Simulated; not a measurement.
# Ba2O4Cl2Tl2, PBEsol: a self-consistent calculation at fixed positions

Program: an electronic-structure code (development build), plane waves with its own PAW datasets. The cell is a known structure type with other elements put in, at an estimated volume. It was generated, and needn't be a real material.

## Input

Lengths are in Å, energies in eV and positions fractional. Keys for the starting density, mixing and convergence are left out.

```yaml
crystal:
  lattice:
    - [5.804074, 0.0, 0.0]
    - [2.902037, -6.347368, 0.0]
    - [0.0, 0.0, -5.471647]
  atoms:
    - { symbol: Ba, position: [0.8711, 0.2578, 0.75] }
    - { symbol: Ba, position: [0.1289, 0.7422, 0.25] }
    - { symbol: O, position: [0.2839, 0.0, 0.0] }
    - { symbol: O, position: [0.7161, 0.0, 0.5] }
    - { symbol: O, position: [0.7161, 0.0, 0.0] }
    - { symbol: O, position: [0.2839, 0.0, 0.5] }
    - { symbol: Cl, position: [0.2468, 0.5064, 0.75] }
    - { symbol: Cl, position: [0.7532, 0.4936, 0.25] }
    - { symbol: Tl, position: [0.5694, 0.8612, 0.75] }
    - { symbol: Tl, position: [0.4306, 0.1388, 0.25] }
kpoints:
  mp_grid: { grid: [4, 3, 4], shift: [0.5, 0.0, 0.0] }
magnetization:
  spin_polarized: false
scf:
  occupations: { method: cold, width: 0.061 }
  lower_state_search: "off"
hamiltonian:
  pseudopotentials: { kind: paw }
  xc: pbesol
basis:
  ecutwfc: 420
```

## Result

- Free energy: -38684.9007 eV per cell, -3868.4901 eV per atom (its zero depends on the PAW datasets)
- Energy extrapolated to zero smearing: -38684.8992 eV per cell
- Valence electrons: 84
- k-points at the start of the run: 18
- Spin: not polarised

Electrons near each atom are the smooth valence density's integral over a sphere (radii in Å: Ba 1.40, O 0.95, Cl 1.28, Tl 1.40). The spheres may overlap, only waves up to 11 Å⁻¹ are summed, and the values aren't ionic charges.

| Atom | Electrons |
|---|---|
| Ba 1 | 7.38 |
| Ba 2 | 7.38 |
| O 3 | 5.66 |
| O 4 | 5.66 |
| O 5 | 5.66 |
| O 6 | 5.66 |
| Cl 7 | 6.19 |
| Cl 8 | 6.19 |
| Tl 9 | 11.71 |
| Tl 10 | 11.71 |

Long-wave Fourier components of the smooth valence density, as its integral over the cell times exp(-iG·r), in electrons:

| h k l | d, Å | Re | Im |
|---|---|---|---|
| 0 1 0 | 6.347 | 24.2 | 0.00 |
| 1 0 0 | 5.279 | -13.6 | 0.00 |
| 1 1 0 | 5.279 | -13.6 | 0.00 |
| 0 1 1 | 4.144 | -3.19 | 0.00 |
| 0 1 -1 | 4.144 | 3.19 | 0.00 |
| 1 0 1 | 3.799 | -5.03 | 0.00 |
| 1 0 -1 | 3.799 | 5.03 | 0.00 |
| 1 1 1 | 3.799 | 5.03 | 0.00 |
| 1 1 -1 | 3.799 | -5.03 | 0.00 |
| 1 2 0 | 3.419 | -15.0 | 0.00 |
| 1 -1 0 | 3.419 | -15.0 | 0.00 |
| 0 2 0 | 3.174 | 16.0 | 0.00 |
| 2 1 0 | 2.902 | 10.3 | 0.00 |
| 1 2 1 | 2.900 | 23.7 | 0.00 |

This state isn't known to be the ground state.
